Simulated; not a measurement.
# Ta2OsBr6, a composed functional: a self-consistent calculation at fixed positions

Program: an electronic-structure code (development build), plane waves with its own PAW datasets. The cell is a known structure type with other elements put in, at an estimated volume. It was generated, and needn't be a real material.

## Input

Lengths are in Å, energies in eV and positions fractional. Keys for the starting density, mixing and convergence are left out.

```yaml
crystal:
  lattice:
    - [0.0, 4.8182028, 4.8182028]
    - [4.8182028, 0.0, 4.8182028]
    - [4.8182028, 4.8182028, 0.0]
  atoms:
    - { symbol: Ta, position: [0.25, 0.25, 0.25] }
    - { symbol: Ta, position: [0.75, 0.75, 0.75] }
    - { symbol: Os, position: [0.0, 0.0, 0.0] }
    - { symbol: Br, position: [0.757, 0.243, 0.243] }
    - { symbol: Br, position: [0.243, 0.757, 0.243] }
    - { symbol: Br, position: [0.243, 0.757, 0.757] }
    - { symbol: Br, position: [0.757, 0.243, 0.757] }
    - { symbol: Br, position: [0.243, 0.243, 0.757] }
    - { symbol: Br, position: [0.757, 0.757, 0.243] }
kpoints:
  mp_grid: { grid: [3, 3, 3], shift: [0.0, 0.0, 0.0] }
magnetization:
  spin_polarized: false
scf:
  occupations: { method: fermi_dirac, width: 0.0585 }
  lower_state_search: "off"
hamiltonian:
  pseudopotentials: { kind: paw }
  xc: { exchange: r2scan, correlation: pbe }
basis:
  ecutwfc: 500
```

## Result

- Free energy: -48024.9467 eV per cell, -5336.1052 eV per atom (its zero depends on the PAW datasets)
- Energy extrapolated to zero smearing: -48024.8801 eV per cell
- Valence electrons: 84
- k-points at the start of the run: 4
- Spin: not polarised

Electrons near each atom are the smooth valence density's integral over a sphere (radii in Å: Ta 1.40, Os 1.40, Br 1.40). The spheres may overlap, only waves up to 11 Å⁻¹ are summed, and the values aren't ionic charges.

| Atom | Electrons |
|---|---|
| Ta 1 | 10.56 |
| Ta 2 | 10.56 |
| Os 3 | 15.57 |
| Br 4 | 6.26 |
| Br 5 | 6.26 |
| Br 6 | 6.26 |
| Br 7 | 6.26 |
| Br 8 | 6.26 |
| Br 9 | 6.26 |

Long-wave Fourier components of the smooth valence density, as its integral over the cell times exp(-iG·r), in electrons:

| h k l | d, Å | Re | Im |
|---|---|---|---|
| 0 0 1 | 5.564 | 14.8 | 0.00 |
| 0 1 0 | 5.564 | 14.8 | 0.00 |
| 1 0 0 | 5.564 | 14.8 | 0.00 |
| 1 1 1 | 5.564 | 14.8 | 0.00 |
| 0 1 1 | 4.818 | 3.63 | 0.00 |
| 1 0 1 | 4.818 | 3.63 | 0.00 |
| 1 1 0 | 4.818 | 3.63 | 0.00 |
| 0 1 -1 | 3.407 | 17.9 | 0.00 |
| 1 0 -1 | 3.407 | 17.9 | 0.00 |
| 1 1 2 | 3.407 | 17.9 | 0.00 |
| 1 2 1 | 3.407 | 17.9 | 0.00 |
| 1 -1 0 | 3.407 | 17.9 | 0.00 |
| 2 1 1 | 3.407 | 17.9 | 0.00 |
| 0 1 2 | 2.905 | 8.69 | 0.00 |

This state isn't known to be the ground state.
